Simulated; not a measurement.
# Ba2CaOsO6, PBE: a self-consistent calculation at fixed positions

Program: an electronic-structure code (development build), plane waves with its own PAW datasets. The cell is strained, with displaced atoms. It was generated, and needn't be a real material.

## Input

Lengths are in Å, energies in eV and positions fractional. Keys for the starting density, mixing and convergence are left out.

```yaml
crystal:
  lattice:
    - [0.204963, 4.222889, 4.086835]
    - [4.333617, 0.013297, 4.2785]
    - [4.262615, 4.343553, 0.084299]
  atoms:
    - { symbol: Ba, position: [0.247194, 0.251353, 0.25324] }
    - { symbol: Ba, position: [0.750667, 0.747207, 0.749141] }
    - { symbol: Ca, position: [0.497186, 0.494712, 0.509066] }
    - { symbol: Os, position: [0.998645, 0.000814, 0.003916] }
    - { symbol: O, position: [0.776832, 0.238312, 0.220597] }
    - { symbol: O, position: [0.243368, 0.764424, 0.229165] }
    - { symbol: O, position: [0.2307, 0.767646, 0.764518] }
    - { symbol: O, position: [0.762202, 0.228057, 0.769722] }
    - { symbol: O, position: [0.230895, 0.235084, 0.759352] }
    - { symbol: O, position: [0.760435, 0.765857, 0.230975] }
kpoints:
  mp_grid: { grid: [4, 4, 4], shift: [0.0, 0.0, 0.5] }
magnetization:
  spin_polarized: false
scf:
  occupations: { method: fermi_dirac, width: 0.0202 }
  lower_state_search: "off"
hamiltonian:
  pseudopotentials: { kind: paw }
  xc: pbe
basis:
  ecutwfc: 420
```

## Result

- Free energy: -28512.6823 eV per cell, -2851.2682 eV per atom (its zero depends on the PAW datasets)
- Energy extrapolated to zero smearing: -28512.6795 eV per cell
- Valence electrons: 82
- k-points at the start of the run: 32
- Spin: not polarised

Electrons near each atom are the smooth valence density's integral over a sphere (radii in Å: Ba 1.40, Ca 1.40, Os 1.40, O 0.95). The spheres may overlap, only waves up to 11 Å⁻¹ are summed, and the values aren't ionic charges.

| Atom | Electrons |
|---|---|
| Ba 1 | 7.35 |
| Ba 2 | 7.36 |
| Ca 3 | 8.91 |
| Os 4 | 15.46 |
| O 5 | 5.69 |
| O 6 | 5.64 |
| O 7 | 5.66 |
| O 8 | 5.65 |
| O 9 | 5.69 |
| O 10 | 5.67 |

Long-wave Fourier components of the smooth valence density, as its integral over the cell times exp(-iG·r), in electrons:

| h k l | d, Å | Re | Im |
|---|---|---|---|
| 1 1 1 | 4.969 | 7.72 | -0.10 |
| 0 1 0 | 4.950 | 7.85 | -0.28 |
| 0 0 1 | 4.832 | 8.33 | 0.27 |
| 1 0 0 | 4.652 | 7.83 | -0.06 |
| 1 0 1 | 4.274 | 18.3 | 0.54 |
| 0 1 1 | 4.187 | 18.4 | -0.19 |
| 1 1 0 | 4.133 | 18.2 | -0.35 |
| 1 2 1 | 3.045 | 12.9 | -0.05 |
| 1 1 2 | 3.041 | 12.9 | -0.60 |
| 0 1 -1 | 3.012 | 12.7 | 0.30 |
| 1 -1 0 | 2.943 | 12.3 | 0.72 |
| 2 1 1 | 2.931 | 12.1 | -0.80 |
| 1 0 -1 | 2.848 | 11.7 | 1.21 |
| 1 2 2 | 2.592 | 1.39 | -0.24 |

This state isn't known to be the ground state.
